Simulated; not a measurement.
# TlPr3, a composed functional: a self-consistent calculation at fixed positions

Program: an electronic-structure code (development build), plane waves with its own PAW datasets. The cell matches entry 1538212 of the Crystallography Open Database, at 0.979 times its volume per atom.

## Input

Lengths are in Å, energies in eV and positions fractional. Keys for the starting density, mixing and convergence are left out.

```yaml
crystal:
  lattice:
    - [4.90034751, 0.0, 0.0]
    - [0.0, 4.90034751, 0.0]
    - [0.0, 0.0, 4.90034751]
  atoms:
    - { symbol: Tl, position: [0.0, 0.0, 0.0] }
    - { symbol: Pr, position: [0.0, 0.5, 0.5] }
    - { symbol: Pr, position: [0.5, 0.0, 0.5] }
    - { symbol: Pr, position: [0.5, 0.5, 0.0] }
kpoints:
  mp_grid: { grid: [4, 4, 4], shift: [0.0, 0.0, 0.0] }
magnetization:
  spin_polarized: false
scf:
  occupations: { method: fermi_dirac }
  lower_state_search: "off"
hamiltonian:
  pseudopotentials: { kind: paw }
  xc:
    exchange: { pbe: { weight: 1.0, kappa: 0.564, mu: 0.1546 } }
    correlation: lda
basis:
  ecutwfc: 420
```

## Result

- Free energy: -32206.5623 eV per cell, -8051.6406 eV per atom (its zero depends on the PAW datasets)
- Energy extrapolated to zero smearing: -32206.0118 eV per cell
- Valence electrons: 52
- k-points at the start of the run: 10
- Spin: not polarised

Electrons near each atom are the smooth valence density's integral over a sphere (radii in Å: Tl 1.40, Pr 1.40). The spheres may overlap, only waves up to 11 Å⁻¹ are summed, and the values aren't ionic charges.

| Atom | Electrons |
|---|---|
| Tl 1 | 11.45 |
| Pr 2 | 10.55 |
| Pr 3 | 10.55 |
| Pr 4 | 10.55 |

Long-wave Fourier components of the smooth valence density, as its integral over the cell times exp(-iG·r), in electrons:

| h k l | d, Å | Re | Im |
|---|---|---|---|
| 0 0 1 | 4.900 | 0.92 | 0.00 |
| 0 1 0 | 4.900 | 0.92 | 0.00 |
| 1 0 0 | 4.900 | 0.92 | 0.00 |
| 0 1 1 | 3.465 | 1.33 | 0.00 |
| 0 1 -1 | 3.465 | 1.33 | 0.00 |
| 1 0 1 | 3.465 | 1.33 | 0.00 |
| 1 0 -1 | 3.465 | 1.33 | 0.00 |
| 1 1 0 | 3.465 | 1.33 | 0.00 |
| 1 -1 0 | 3.465 | 1.33 | 0.00 |
| 1 1 1 | 2.829 | 21.8 | 0.00 |
| 1 1 -1 | 2.829 | 21.8 | 0.00 |
| 1 -1 1 | 2.829 | 21.8 | 0.00 |
| 1 -1 -1 | 2.829 | 21.8 | 0.00 |
| 0 0 2 | 2.450 | 17.3 | 0.00 |

This state isn't known to be the ground state.
